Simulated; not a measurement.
# P2SrN2S2, PBE: a self-consistent calculation at fixed positions

Program: an electronic-structure code (development build), plane waves with its own PAW datasets. The cell is a known structure type with other elements put in, then strained and with its atoms displaced. It was generated, and needn't be a real material.

## Input

Lengths are in Å, energies in eV and positions fractional. Keys for the starting density, mixing and convergence are left out.

```yaml
crystal:
  lattice:
    - [-0.015503, 4.430825, 0.005939]
    - [5.998967, -2.236273, -0.009445]
    - [0.659921, -0.011686, -7.024678]
  atoms:
    - { symbol: P, position: [0.260115, 0.519665, 0.773042] }
    - { symbol: P, position: [0.748807, 0.491227, 0.230382] }
    - { symbol: Sr, position: [0.000365, 0.995531, 0.000195] }
    - { symbol: "N", position: [0.360229, 0.72158, 0.838795] }
    - { symbol: "N", position: [0.641568, 0.284213, 0.167118] }
    - { symbol: S, position: [0.121432, 0.250502, 0.681091] }
    - { symbol: S, position: [0.878316, 0.750571, 0.322153] }
kpoints:
  mp_grid: { grid: [4, 3, 3], shift: [0.0, 0.5, 0.0] }
magnetization:
  spin_polarized: false
scf:
  occupations: { method: fermi_dirac }
  lower_state_search: "off"
hamiltonian:
  pseudopotentials: { kind: paw }
  xc: pbe
basis:
  ecutwfc: 420
```

## Result

- Free energy: -7620.9562 eV per cell, -1088.7080 eV per atom (its zero depends on the PAW datasets)
- Energy extrapolated to zero smearing: -7620.8903 eV per cell
- Valence electrons: 42
- k-points at the start of the run: 19
- Spin: not polarised

Electrons near each atom are the smooth valence density's integral over a sphere (radii in Å: P 1.39, Sr 1.40, N 1.02, S 1.32). The spheres may overlap, only waves up to 11 Å⁻¹ are summed, and the values aren't ionic charges.

| Atom | Electrons |
|---|---|
| P 1 | 6.92 |
| P 2 | 6.96 |
| Sr 3 | 8.08 |
| N 4 | 5.24 |
| N 5 | 5.20 |
| S 6 | 5.73 |
| S 7 | 5.82 |

Long-wave Fourier components of the smooth valence density, as its integral over the cell times exp(-iG·r), in electrons:

| h k l | d, Å | Re | Im |
|---|---|---|---|
| 0 0 1 | 7.024 | 9.78 | -0.05 |
| 0 1 0 | 5.964 | -1.60 | 0.50 |
| 0 1 1 | 4.775 | 4.86 | 0.47 |
| 0 1 -1 | 4.348 | 5.10 | 0.16 |
| 1 -1 0 | 4.163 | 5.98 | -0.25 |
| 1 0 0 | 4.144 | 6.29 | 0.03 |
| 1 -1 -1 | 3.638 | 15.5 | 0.01 |
| 1 0 1 | 3.618 | 15.2 | -0.28 |
| 1 -1 1 | 3.526 | -13.0 | -0.08 |
| 1 0 -1 | 3.523 | -12.8 | -0.08 |
| 0 0 2 | 3.512 | -6.80 | 0.27 |
| 0 1 2 | 3.160 | -1.52 | 0.37 |
| 0 2 0 | 2.982 | -3.94 | 0.26 |
| 1 -2 0 | 2.969 | 7.27 | -0.08 |

This state isn't known to be the ground state.
